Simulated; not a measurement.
# O2La2In2, a composed functional: a self-consistent calculation at fixed positions

Program: an electronic-structure code (development build), plane waves with its own PAW datasets. The cell is a known structure type with other elements put in, at an estimated volume. It was generated, and needn't be a real material.

## Input

Lengths are in Å, energies in eV and positions fractional. Keys for the starting density, mixing and convergence are left out.

```yaml
crystal:
  lattice:
    - [4.10825, 0.0, 0.0]
    - [0.0, 4.10825, 0.0]
    - [0.0, 0.0, 7.3018]
  atoms:
    - { symbol: O, position: [0.0, 0.0, 0.0] }
    - { symbol: O, position: [0.5, 0.5, 0.0] }
    - { symbol: La, position: [0.5, 0.0, 0.1622] }
    - { symbol: La, position: [0.0, 0.5, 0.8378] }
    - { symbol: In, position: [0.5, 0.0, 0.6349] }
    - { symbol: In, position: [0.0, 0.5, 0.3651] }
kpoints:
  mp_grid: { grid: [3, 3, 2], shift: [0, 0, 0] }
magnetization:
  spin_polarized: false
scf:
  occupations: { method: fermi_dirac }
hamiltonian:
  pseudopotentials: { kind: paw }
  xc:
    exchange: pbe
    correlation: pbe
    exx: { coeff: 0.456, omega: 0.224 }
basis:
  ecutwfc: 420
```

## Result

The hybrid ran on the mesh above. Its free energy and density were then corrected to a 5×5×3 mesh, by adding the change that a PBE run showed between the two meshes.

- Free energy: -24866.7351 eV per cell, -4144.4558 eV per atom (its zero depends on the PAW datasets)
- Valence electrons: 60
- k-points at the start of the run: 6
- Spin: not polarised

Electrons near each atom are the smooth valence density's integral over a sphere (radii in Å: O 0.95, La 1.40, In 1.40). The spheres may overlap, only waves up to 11 Å⁻¹ are summed, and the values aren't ionic charges.

| Atom | Electrons |
|---|---|
| O 1 | 5.78 |
| O 2 | 5.78 |
| La 3 | 8.27 |
| La 4 | 8.27 |
| In 5 | 11.48 |
| In 6 | 11.48 |

Long-wave Fourier components of the smooth valence density, as its integral over the cell times exp(-iG·r), in electrons:

| h k l | d, Å | Re | Im |
|---|---|---|---|
| 0 0 1 | 7.302 | 5.58 | 0.00 |
| 0 0 2 | 3.651 | 3.22 | 0.00 |
| 0 1 1 | 3.580 | 0.00 | 4.24 |
| 0 1 -1 | 3.580 | 0.00 | -4.24 |
| 1 0 1 | 3.580 | 0.00 | -4.24 |
| 1 0 -1 | 3.580 | 0.00 | 4.24 |
| 1 1 0 | 2.905 | -13.1 | 0.00 |
| 1 -1 0 | 2.905 | -13.1 | 0.00 |
| 0 1 2 | 2.729 | 0.00 | -19.7 |
| 0 1 -2 | 2.729 | 0.00 | 19.7 |
| 1 0 2 | 2.729 | 0.00 | 19.7 |
| 1 0 -2 | 2.729 | 0.00 | -19.7 |
| 1 1 1 | 2.699 | 14.0 | 0.00 |
| 1 1 -1 | 2.699 | 14.0 | 0.00 |

This state isn't known to be the ground state.
